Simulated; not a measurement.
# O3LaV, a composed functional: a self-consistent calculation at fixed positions

Program: an electronic-structure code (development build), plane waves with its own PAW datasets. The cell is strained, with displaced atoms. It was generated, and needn't be a real material.

## Input

Lengths are in Å, energies in eV and positions fractional. Keys for the starting density, mixing and convergence are left out.

```yaml
crystal:
  lattice:
    - [3.895884, -0.025285, -0.025279]
    - [-0.025285, 3.971984, 0.029005]
    - [-0.025279, 0.029005, 3.944566]
  atoms:
    - { symbol: O, position: [0.512968, 0.504179, 0.999307] }
    - { symbol: O, position: [0.008037, 0.492741, 0.493812] }
    - { symbol: O, position: [0.495003, 0.994735, 0.49975] }
    - { symbol: La, position: [0.002849, 0.991113, 0.001614] }
    - { symbol: V, position: [0.498044, 0.507368, 0.49814], spin: 2.0 }
kpoints:
  mp_grid: { grid: [5, 5, 5], shift: [0, 0, 0] }
magnetization:
  spin_polarized: true
scf:
  occupations: { method: fermi_dirac }
hamiltonian:
  pseudopotentials: { kind: paw }
  xc:
    exchange: pbe
    correlation: pbe
    exx: { coeff: 0.227, omega: 0.13 }
basis:
  ecutwfc: 420
```

## Result

- Free energy: -10874.8282 eV per cell, -2174.9656 eV per atom (its zero depends on the PAW datasets)
- Energy extrapolated to zero smearing: -10874.8279 eV per cell
- Valence electrons: 42
- k-points at the start of the run: 63
- Spin: collinear
- Total spin moment of the cell: about 2.0 μB

Electrons near each atom are the smooth valence density's integral over a sphere (radii in Å: O 0.95, La 1.40, V 1.40). The spheres may overlap, only waves up to 11 Å⁻¹ are summed, and the values aren't ionic charges. The spin moments are the program's own, from other spheres that don't overlap.

| Atom | Electrons | Spin moment, μB |
|---|---|---|
| O 1 | 5.77 | 0.02 |
| O 2 | 5.78 | 0.02 |
| O 3 | 5.76 | 0.02 |
| La 4 | 8.01 | 0.02 |
| V 5 | 13.20 | 1.44 |

Long-wave Fourier components of the smooth valence density, as the integral over the cell of the density times exp(-iG·r), in electrons:

| h k l | d, Å | Re | Im |
|---|---|---|---|
| 0 1 0 | 3.971 | -9.12 | 0.85 |
| 0 0 1 | 3.944 | -9.13 | -0.36 |
| 1 0 0 | 3.895 | -9.14 | -0.23 |
| 0 1 1 | 2.819 | 7.11 | 0.20 |
| 1 -1 0 | 2.799 | 7.04 | 0.39 |
| 1 0 -1 | 2.789 | 7.05 | 0.88 |
| 0 1 -1 | 2.778 | 6.85 | -0.20 |
| 1 1 0 | 2.763 | 6.82 | -0.86 |
| 1 0 1 | 2.754 | 6.83 | 0.62 |
| 1 -1 -1 | 2.304 | 6.44 | -1.19 |
| 1 1 1 | 2.264 | 6.31 | 0.20 |
| 1 1 -1 | 2.262 | 6.31 | 0.07 |
| 1 -1 1 | 2.262 | 6.34 | -1.04 |
| 0 2 0 | 1.986 | 16.0 | -0.05 |

This state isn't known to be the ground state. A hybrid can settle in a wrong state on a partly filled d or f shell, so these values are doubtful.
